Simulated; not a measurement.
# FeSr7F16, LDA: a self-consistent calculation at fixed positions

Program: an electronic-structure code (development build), plane waves with its own PAW datasets. The cell is a crystal's, with a point defect. It was generated, and needn't be a real material.

## Input

Lengths are in Å, energies in eV and positions fractional. Keys for the starting density, mixing and convergence are left out.

```yaml
crystal:
  lattice:
    - [0.0, 5.8676176, 5.8676176]
    - [5.8676176, 0.0, 5.8676176]
    - [5.8676176, 5.8676176, 0.0]
  atoms:
    - { symbol: Fe, position: [0.0, 0.0, 0.0], spin: 4.0 }
    - { symbol: Sr, position: [0.0, 0.0, 0.5] }
    - { symbol: Sr, position: [0.0, 0.5, 0.0] }
    - { symbol: Sr, position: [0.0, 0.5, 0.5] }
    - { symbol: Sr, position: [0.5, 0.0, 0.0] }
    - { symbol: Sr, position: [0.5, 0.0, 0.5] }
    - { symbol: Sr, position: [0.5, 0.5, 0.0] }
    - { symbol: Sr, position: [0.5, 0.5, 0.5] }
    - { symbol: F, position: [0.125, 0.125, 0.125] }
    - { symbol: F, position: [0.125, 0.125, 0.625] }
    - { symbol: F, position: [0.125, 0.625, 0.125] }
    - { symbol: F, position: [0.125, 0.625, 0.625] }
    - { symbol: F, position: [0.625, 0.125, 0.125] }
    - { symbol: F, position: [0.625, 0.125, 0.625] }
    - { symbol: F, position: [0.625, 0.625, 0.125] }
    - { symbol: F, position: [0.625, 0.625, 0.625] }
    - { symbol: F, position: [0.375, 0.375, 0.375] }
    - { symbol: F, position: [0.375, 0.375, 0.875] }
    - { symbol: F, position: [0.375, 0.875, 0.375] }
    - { symbol: F, position: [0.375, 0.875, 0.875] }
    - { symbol: F, position: [0.875, 0.375, 0.375] }
    - { symbol: F, position: [0.875, 0.375, 0.875] }
    - { symbol: F, position: [0.875, 0.875, 0.375] }
    - { symbol: F, position: [0.875, 0.875, 0.875] }
kpoints:
  mp_grid: { grid: [3, 3, 3], shift: [0.0, 0.0, 0.0] }
magnetization:
  spin_polarized: true
scf:
  occupations: { method: gaussian, width: 0.0243 }
hamiltonian:
  pseudopotentials: { kind: paw }
  xc: lda
basis:
  ecutwfc: 420
```

## Result

- Free energy: -41271.8019 eV per cell, -1719.6584 eV per atom (its zero depends on the PAW datasets)
- Energy extrapolated to zero smearing: -41271.7951 eV per cell
- Valence electrons: 198
- k-points at the start of the run: 4
- Spin: collinear
- Total spin moment of the cell: about 4.0 μB

Electrons near each atom are the smooth valence density's integral over a sphere (radii in Å: Fe 1.40, Sr 1.40, F 0.96). The spheres may overlap, only waves up to 11 Å⁻¹ are summed, and the values aren't ionic charges. The spin moments are the program's own, from other spheres that don't overlap.

| Atom | Electrons | Spin moment, μB |
|---|---|---|
| Fe 1 | 14.42 | 3.65 |
| Sr 2 | 8.04 | 0.00 |
| Sr 3 | 8.04 | 0.00 |
| Sr 4 | 8.04 | 0.00 |
| Sr 5 | 8.04 | 0.00 |
| Sr 6 | 8.04 | 0.00 |
| Sr 7 | 8.04 | 0.00 |
| Sr 8 | 8.03 | 0.00 |
| F 9 | 6.66 | 0.02 |
| F 10 | 6.66 | 0.02 |
| F 11 | 6.66 | 0.02 |
| F 12 | 6.68 | 0.00 |
| F 13 | 6.66 | 0.02 |
| F 14 | 6.68 | 0.00 |
| F 15 | 6.68 | 0.00 |
| F 16 | 6.68 | 0.00 |
| F 17 | 6.68 | 0.00 |
| F 18 | 6.68 | 0.00 |
| F 19 | 6.68 | 0.00 |
| F 20 | 6.66 | 0.02 |
| F 21 | 6.68 | 0.00 |
| F 22 | 6.66 | 0.02 |
| F 23 | 6.66 | 0.02 |
| F 24 | 6.66 | 0.02 |

Long-wave Fourier components of the smooth valence density, as its integral over the cell times exp(-iG·r), in electrons:

| h k l | d, Å | Re | Im |
|---|---|---|---|
| 0 0 1 | 6.775 | 6.32 | 0.00 |
| 0 1 0 | 6.775 | 6.32 | 0.00 |
| 1 0 0 | 6.775 | 6.32 | 0.00 |
| 1 1 1 | 6.775 | 6.32 | 0.00 |
| 0 1 1 | 5.868 | 6.42 | 0.00 |
| 1 0 1 | 5.868 | 6.42 | 0.00 |
| 1 1 0 | 5.868 | 6.42 | 0.00 |
| 0 1 -1 | 4.149 | 6.49 | 0.00 |
| 1 0 -1 | 4.149 | 6.49 | 0.00 |
| 1 1 2 | 4.149 | 6.49 | 0.00 |
| 1 -1 0 | 4.149 | 6.49 | 0.00 |
| 1 2 1 | 4.149 | 6.49 | 0.00 |
| 2 1 1 | 4.149 | 6.49 | 0.00 |
| 0 1 2 | 3.538 | 6.58 | 0.00 |

This state isn't known to be the ground state.
